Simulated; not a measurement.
# Bi3As2, PBE: a self-consistent calculation at fixed positions

Program: an electronic-structure code (development build), plane waves with its own PAW datasets. The cell is a known structure type with other elements put in, then strained and with its atoms displaced. It was generated, and needn't be a real material.

## Input

Lengths are in Å, energies in eV and positions fractional. Keys for the starting density, mixing and convergence are left out.

```yaml
crystal:
  lattice:
    - [2.441328, 4.380769, -0.101097]
    - [-2.380305, 4.345537, 0.021404]
    - [-0.193576, -0.072707, 7.823159]
  atoms:
    - { symbol: Bi, position: [0.950058, 0.972902, 0.983207] }
    - { symbol: As, position: [0.280128, 0.325936, 0.251878] }
    - { symbol: As, position: [0.674376, 0.699429, 0.77427] }
    - { symbol: Bi, position: [0.34055, 0.312845, 0.641939] }
    - { symbol: Bi, position: [0.70045, 0.631231, 0.36294] }
kpoints:
  mp_grid: { grid: [4, 4, 3], shift: [0.5, 0.5, 0.0] }
magnetization:
  spin_polarized: false
scf:
  occupations: { method: gaussian, width: 0.1428 }
  lower_state_search: "off"
hamiltonian:
  pseudopotentials: { kind: paw }
  xc: pbe
basis:
  ecutwfc: 420
```

## Result

- Free energy: -46900.2611 eV per cell, -9380.0522 eV per atom (its zero depends on the PAW datasets)
- Energy extrapolated to zero smearing: -46900.2406 eV per cell
- Valence electrons: 75
- k-points at the start of the run: 24
- Spin: not polarised

Electrons near each atom are the smooth valence density's integral over a sphere (radii in Å: Bi 1.40, As 1.40). The spheres may overlap, only waves up to 11 Å⁻¹ are summed, and the values aren't ionic charges.

| Atom | Electrons |
|---|---|
| Bi 1 | 12.67 |
| As 2 | 13.84 |
| As 3 | 13.84 |
| Bi 4 | 12.74 |
| Bi 5 | 12.75 |

Long-wave Fourier components of the smooth valence density, as its integral over the cell times exp(-iG·r), in electrons:

| h k l | d, Å | Re | Im |
|---|---|---|---|
| 0 0 1 | 7.815 | -1.81 | 1.50 |
| 1 1 0 | 4.362 | -19.9 | 3.30 |
| 1 0 0 | 4.241 | -6.65 | 3.26 |
| 0 1 0 | 4.193 | -10.0 | 0.53 |
| 0 0 2 | 3.907 | -16.5 | 5.96 |
| 1 1 -1 | 3.838 | 12.2 | 2.44 |
| 1 0 -1 | 3.813 | 22.0 | 7.65 |
| 1 1 1 | 3.780 | 16.1 | 4.96 |
| 0 1 1 | 3.749 | 6.87 | 9.15 |
| 1 0 1 | 3.648 | 4.99 | -0.10 |
| 0 1 -1 | 3.642 | 23.9 | -0.41 |
| 1 0 -2 | 2.952 | 31.0 | 2.08 |
| 1 1 -2 | 2.937 | 8.47 | 4.05 |
| 0 1 2 | 2.909 | 0.89 | 0.01 |

This state isn't known to be the ground state.
